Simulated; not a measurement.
# Ru3Ce3Pd3, PBE +U: a self-consistent calculation at fixed positions

Program: an electronic-structure code (development build), plane waves with its own PAW datasets. The cell is a known structure type with other elements put in, then strained and with its atoms displaced. It was generated, and needn't be a real material.

## Input

Lengths are in Å, energies in eV and positions fractional. Keys for the starting density, mixing and convergence are left out.

```yaml
crystal:
  lattice:
    - [7.641793, 0.012416, -0.005999]
    - [-3.810144, 6.612448, 0.005625]
    - [-0.003288, 0.001662, 4.18216]
  atoms:
    - { symbol: Ru, position: [0.021826, 0.017682, 0.008534] }
    - { symbol: Ce, position: [0.389306, 0.979233, 0.011907] }
    - { symbol: Ce, position: [0.576784, 0.565107, 0.992467] }
    - { symbol: Ce, position: [0.017303, 0.401391, 0.018875] }
    - { symbol: Pd, position: [0.767488, 0.006387, 0.476979] }
    - { symbol: Pd, position: [0.215936, 0.241916, 0.474052] }
    - { symbol: Pd, position: [0.987411, 0.750954, 0.493322] }
    - { symbol: Ru, position: [0.683216, 0.370128, 0.470189] }
    - { symbol: Ru, position: [0.308145, 0.653042, 0.525761] }
kpoints:
  mp_grid: { grid: [3, 3, 4], shift: [0.0, 0.0, 0.0] }
magnetization:
  spin_polarized: false
scf:
  occupations: { method: gaussian, width: 0.1243 }
hamiltonian:
  pseudopotentials: { kind: paw }
  xc: pbe
  hubbard:
    projectors: all-electron-ortho-atomic
    sites:
      - { species: Pd, l: d, u_eff: 1.0 }
      - { species: Ru, l: d, u_eff: 1.31 }
basis:
  ecutwfc: 420
```

## Result

- Free energy: -58277.3312 eV per cell, -6475.2590 eV per atom (its zero depends on the PAW datasets)
- Energy extrapolated to zero smearing: -58277.2772 eV per cell
- Valence electrons: 138
- k-points at the start of the run: 19
- Spin: not polarised

Electrons near each atom are the smooth valence density's integral over a sphere (radii in Å: Ru 1.40, Ce 1.40, Pd 1.40). The spheres may overlap, only waves up to 11 Å⁻¹ are summed, and the values aren't ionic charges.

| Atom | Electrons |
|---|---|
| Ru 1 | 15.00 |
| Ce 2 | 9.23 |
| Ce 3 | 9.27 |
| Ce 4 | 9.31 |
| Pd 5 | 17.10 |
| Pd 6 | 17.27 |
| Pd 7 | 17.18 |
| Ru 8 | 14.98 |
| Ru 9 | 15.02 |

Eigenvalues of the Hubbard occupation matrices (for one spin):

- Ru 1 4d: 0.69 0.73 0.74 0.78 0.80
- Pd 5 4d: 0.92 0.92 0.94 0.94 0.95
- Pd 6 4d: 0.90 0.91 0.92 0.94 0.95
- Pd 7 4d: 0.90 0.92 0.93 0.94 0.95
- Ru 8 4d: 0.71 0.72 0.76 0.78 0.80
- Ru 9 4d: 0.70 0.74 0.76 0.78 0.80

Long-wave Fourier components of the smooth valence density, as its integral over the cell times exp(-iG·r), in electrons:

| h k l | d, Å | Re | Im |
|---|---|---|---|
| 1 0 0 | 6.628 | 18.5 | -3.43 |
| 0 1 0 | 6.619 | 6.37 | -1.42 |
| 1 -1 0 | 6.609 | 13.7 | 1.50 |
| 0 0 1 | 4.182 | -33.5 | -7.00 |
| 1 1 0 | 3.827 | 15.6 | 6.87 |
| 2 -1 0 | 3.821 | 20.5 | -8.45 |
| 1 -2 0 | 3.816 | 8.97 | 20.0 |
| 1 0 -1 | 3.538 | -4.57 | -2.06 |
| 1 -1 -1 | 3.537 | 4.75 | 0.92 |
| 0 1 1 | 3.537 | 1.58 | -4.56 |
| 1 0 1 | 3.535 | 1.18 | -6.40 |
| 0 1 -1 | 3.534 | 11.9 | 0.05 |
| 1 -1 1 | 3.531 | 1.74 | -2.95 |
| 2 0 0 | 3.314 | -7.00 | -4.53 |

This state isn't known to be the ground state.
